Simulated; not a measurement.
# Mg2Os3B5, a composed functional: a self-consistent calculation at fixed positions

Program: an electronic-structure code (development build), plane waves with its own PAW datasets. The cell is a known structure type with other elements put in, then strained and with its atoms displaced. It was generated, and needn't be a real material.

## Input

Lengths are in Å, energies in eV and positions fractional. Keys for the starting density, mixing and convergence are left out.

```yaml
crystal:
  lattice:
    - [0.020461, 3.73645, -0.003549]
    - [0.605395, -1.869606, 4.895607]
    - [6.145791, -1.834902, 0.020497]
  atoms:
    - { symbol: Mg, position: [0.006468, 0.418988, 0.223093] }
    - { symbol: Mg, position: [0.372339, 0.551533, 0.756887] }
    - { symbol: Os, position: [0.897998, 0.893718, 0.406926] }
    - { symbol: Os, position: [0.63342, 0.165468, 0.585525] }
    - { symbol: B, position: [0.45438, 0.079383, 0.878902] }
    - { symbol: B, position: [0.525326, 0.936144, 0.104492] }
    - { symbol: Os, position: [0.972342, 0.973178, 0.982979] }
    - { symbol: B, position: [0.740687, 0.542807, 0.495722] }
    - { symbol: B, position: [0.39758, 0.980469, 0.311941] }
    - { symbol: B, position: [0.09396, 0.019771, 0.695041] }
kpoints:
  mp_grid: { grid: [5, 4, 3], shift: [0.5, 0.0, 0.0] }
magnetization:
  spin_polarized: false
scf:
  occupations: { method: fermi_dirac }
  lower_state_search: "off"
hamiltonian:
  pseudopotentials: { kind: paw }
  xc: { exchange: { rpw86: 0.64, pbe: 0.36 }, correlation: lda }
basis:
  ecutwfc: 420
```

## Result

- Free energy: -39251.5561 eV per cell, -3925.1556 eV per atom (its zero depends on the PAW datasets)
- Energy extrapolated to zero smearing: -39251.5220 eV per cell
- Valence electrons: 83
- k-points at the start of the run: 31
- Spin: not polarised

Electrons near each atom are the smooth valence density's integral over a sphere (radii in Å: Mg 1.40, Os 1.40, B 1.15). The spheres may overlap, only waves up to 11 Å⁻¹ are summed, and the values aren't ionic charges.

| Atom | Electrons |
|---|---|
| Mg 1 | 8.96 |
| Mg 2 | 9.01 |
| Os 3 | 16.28 |
| Os 4 | 15.93 |
| B 5 | 4.31 |
| B 6 | 4.20 |
| Os 7 | 15.91 |
| B 8 | 4.00 |
| B 9 | 3.94 |
| B 10 | 4.24 |

Long-wave Fourier components of the smooth valence density, as its integral over the cell times exp(-iG·r), in electrons:

| h k l | d, Å | Re | Im |
|---|---|---|---|
| 0 0 1 | 6.105 | -8.31 | 1.25 |
| 0 1 0 | 4.892 | 20.1 | -1.94 |
| 0 1 1 | 4.081 | 4.85 | 2.09 |
| 0 1 -1 | 3.600 | -3.10 | 4.41 |
| 1 0 0 | 3.405 | 10.4 | 9.56 |
| 1 -1 -1 | 3.390 | 7.51 | 2.40 |
| 1 -1 0 | 3.327 | 5.24 | 4.68 |
| 1 0 -1 | 3.306 | 2.73 | 5.63 |
| 0 0 2 | 3.053 | 3.17 | 0.91 |
| 0 1 2 | 2.753 | 10.0 | 6.95 |
| 1 0 1 | 2.725 | 10.9 | -24.2 |
| 1 -1 -2 | 2.698 | 8.73 | -27.5 |
| 1 -1 1 | 2.606 | 4.22 | 6.91 |
| 1 0 -2 | 2.578 | 3.89 | 5.11 |

This state isn't known to be the ground state.
